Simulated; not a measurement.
# F12Ag2Sn2Pt, a composed functional: a self-consistent calculation at fixed positions

Program: an electronic-structure code (development build), plane waves with its own PAW datasets. The cell is a crystal's, with a point defect. It was generated, and needn't be a real material.

## Input

Lengths are in Å, energies in eV and positions fractional. Keys for the starting density, mixing and convergence are left out.

```yaml
crystal:
  lattice:
    - [7.780554, 4.678914, 0.219904]
    - [-2.536804, 4.746233, 0.143813]
    - [0.121916, -2.647864, 4.920563]
  atoms:
    - { symbol: F, position: [0.131598, 0.72393, 0.741024] }
    - { symbol: F, position: [0.62864, 0.231017, 0.741646] }
    - { symbol: F, position: [0.376743, 0.782085, 0.265413] }
    - { symbol: F, position: [0.878061, 0.283784, 0.271337] }
    - { symbol: F, position: [0.290952, 0.155278, 0.725865] }
    - { symbol: F, position: [0.787415, 0.652957, 0.717749] }
    - { symbol: F, position: [0.21772, 0.348282, 0.283036] }
    - { symbol: F, position: [0.716236, 0.851003, 0.279057] }
    - { symbol: F, position: [0.432898, 0.67476, 0.724593] }
    - { symbol: F, position: [0.929348, 0.19394, 0.747671] }
    - { symbol: F, position: [0.068376, 0.798412, 0.256671] }
    - { symbol: F, position: [0.560063, 0.320714, 0.262858] }
    - { symbol: Ag, position: [0.995616, 0.991874, 0.992728] }
    - { symbol: Ag, position: [0.49634, 0.496249, 0.003632] }
    - { symbol: Sn, position: [0.25831, 0.745208, 0.511826] }
    - { symbol: Sn, position: [0.751107, 0.250193, 0.484184] }
    - { symbol: Pt, position: [0.08809, 0.326038, 0.582832] }
kpoints:
  mp_grid: { grid: [2, 4, 4], shift: [0.5, 0.0, 0.5] }
magnetization:
  spin_polarized: false
scf:
  occupations: { method: fermi_dirac }
  lower_state_search: "off"
hamiltonian:
  pseudopotentials: { kind: paw }
  xc: { exchange: { rpw86: 0.23, pbe: 0.77 }, correlation: lyp }
basis:
  ecutwfc: 420
```

## Result

- Free energy: -49510.7442 eV per cell, -2912.3967 eV per atom (its zero depends on the PAW datasets)
- Energy extrapolated to zero smearing: -49510.5763 eV per cell
- Valence electrons: 168
- k-points at the start of the run: 16
- Spin: not polarised

Electrons near each atom are the smooth valence density's integral over a sphere (radii in Å: F 0.96, Ag 1.40, Sn 1.40, Pt 1.40). The spheres may overlap, only waves up to 11 Å⁻¹ are summed, and the values aren't ionic charges.

| Atom | Electrons |
|---|---|
| F 1 | 6.84 |
| F 2 | 6.71 |
| F 3 | 6.73 |
| F 4 | 6.79 |
| F 5 | 6.71 |
| F 6 | 6.67 |
| F 7 | 6.70 |
| F 8 | 6.68 |
| F 9 | 6.76 |
| F 10 | 6.76 |
| F 11 | 6.70 |
| F 12 | 6.74 |
| Ag 13 | 18.16 |
| Ag 14 | 18.12 |
| Sn 15 | 12.90 |
| Sn 16 | 12.80 |
| Pt 17 | 16.92 |

Long-wave Fourier components of the smooth valence density, as its integral over the cell times exp(-iG·r), in electrons:

| h k l | d, Å | Re | Im |
|---|---|---|---|
| 1 0 0 | 8.885 | 13.1 | -8.84 |
| 0 0 1 | 5.008 | -11.0 | 7.30 |
| 0 1 0 | 4.921 | -8.85 | -12.5 |
| 1 0 -1 | 4.793 | -14.3 | -0.40 |
| 0 1 -1 | 4.542 | 1.54 | 13.2 |
| 2 0 0 | 4.443 | 10.4 | -8.35 |
| 1 -1 0 | 4.370 | 7.06 | 14.0 |
| 1 1 -1 | 4.315 | 12.6 | 13.4 |
| 1 1 0 | 4.242 | 47.6 | -4.88 |
| 1 0 1 | 4.030 | -3.92 | 12.6 |
| 1 -1 1 | 3.819 | 46.4 | -12.1 |
| 2 0 -1 | 3.714 | 43.4 | 7.11 |
| 2 1 -1 | 3.444 | 9.99 | 5.23 |
| 2 -1 0 | 3.357 | 6.00 | 9.91 |

This state isn't known to be the ground state.
